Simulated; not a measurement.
# Hg4Y8, r2SCAN: a self-consistent calculation at fixed positions

Program: an electronic-structure code (development build), plane waves with its own PAW datasets. The cell is disordered. It was generated, and needn't be a real material.

## Input

Lengths are in Å, energies in eV and positions fractional. Keys for the starting density, mixing and convergence are left out.

```yaml
crystal:
  lattice:
    - [6.719188, 0.704147, 1.415511]
    - [0.749155, 6.316211, 0.172493]
    - [-1.04932, 0.107257, 8.461827]
  atoms:
    - { symbol: Hg, position: [0.519297, 0.080478, 0.83542] }
    - { symbol: Hg, position: [0.205331, 0.484976, 0.796943] }
    - { symbol: Hg, position: [0.620408, 0.061576, 0.320529] }
    - { symbol: Hg, position: [0.48037, 0.315588, 0.57136] }
    - { symbol: "Y", position: [0.266695, 0.884834, 0.646503] }
    - { symbol: "Y", position: [0.084371, 0.322215, 0.450028] }
    - { symbol: "Y", position: [0.779988, 0.426787, 0.170942] }
    - { symbol: "Y", position: [0.765096, 0.764958, 0.58638] }
    - { symbol: "Y", position: [0.399899, 0.835127, 0.115886] }
    - { symbol: "Y", position: [0.849608, 0.299958, 0.795569] }
    - { symbol: "Y", position: [0.925674, 0.871014, 0.037011] }
    - { symbol: "Y", position: [0.328683, 0.352638, 0.111338] }
kpoints:
  mp_grid: { grid: [3, 3, 2], shift: [0.5, 0.5, 0.5] }
magnetization:
  spin_polarized: false
scf:
  occupations: { method: fermi_dirac }
  lower_state_search: "off"
hamiltonian:
  pseudopotentials: { kind: paw }
  xc: r2scan
basis:
  ecutwfc: 500
```

## Result

- Free energy: -86187.1628 eV per cell, -7182.2636 eV per atom (its zero depends on the PAW datasets)
- Energy extrapolated to zero smearing: -86186.9434 eV per cell
- Valence electrons: 168
- k-points at the start of the run: 9
- Spin: not polarised

Electrons near each atom are the smooth valence density's integral over a sphere (radii in Å: Hg 1.40, Y 1.40). The spheres may overlap, only waves up to 11 Å⁻¹ are summed, and the values aren't ionic charges.

| Atom | Electrons |
|---|---|
| Hg 1 | 18.86 |
| Hg 2 | 18.78 |
| Hg 3 | 18.78 |
| Hg 4 | 18.77 |
| Y 5 | 8.81 |
| Y 6 | 8.89 |
| Y 7 | 8.89 |
| Y 8 | 8.78 |
| Y 9 | 8.88 |
| Y 10 | 8.90 |
| Y 11 | 8.77 |
| Y 12 | 8.93 |

Long-wave Fourier components of the smooth valence density, as its integral over the cell times exp(-iG·r), in electrons:

| h k l | d, Å | Re | Im |
|---|---|---|---|
| 0 0 1 | 8.496 | -1.70 | 20.7 |
| 1 0 0 | 6.709 | -32.6 | -2.49 |
| 0 1 0 | 6.205 | 5.33 | -32.0 |
| 1 0 1 | 5.487 | 27.7 | -4.77 |
| 1 1 0 | 5.156 | -25.3 | 40.1 |
| 1 0 -1 | 5.068 | -12.3 | -4.68 |
| 0 1 1 | 5.026 | 6.54 | -0.12 |
| 0 1 -1 | 4.996 | -3.13 | 21.6 |
| 1 1 1 | 4.547 | -9.99 | -6.71 |
| 1 1 -1 | 4.281 | 14.3 | 0.47 |
| 0 0 2 | 4.248 | -14.8 | -6.34 |
| 1 -1 0 | 4.125 | -25.1 | 2.13 |
| 1 -1 1 | 3.780 | -6.93 | 2.22 |
| 1 0 2 | 3.729 | -0.91 | 1.35 |

This state isn't known to be the ground state.
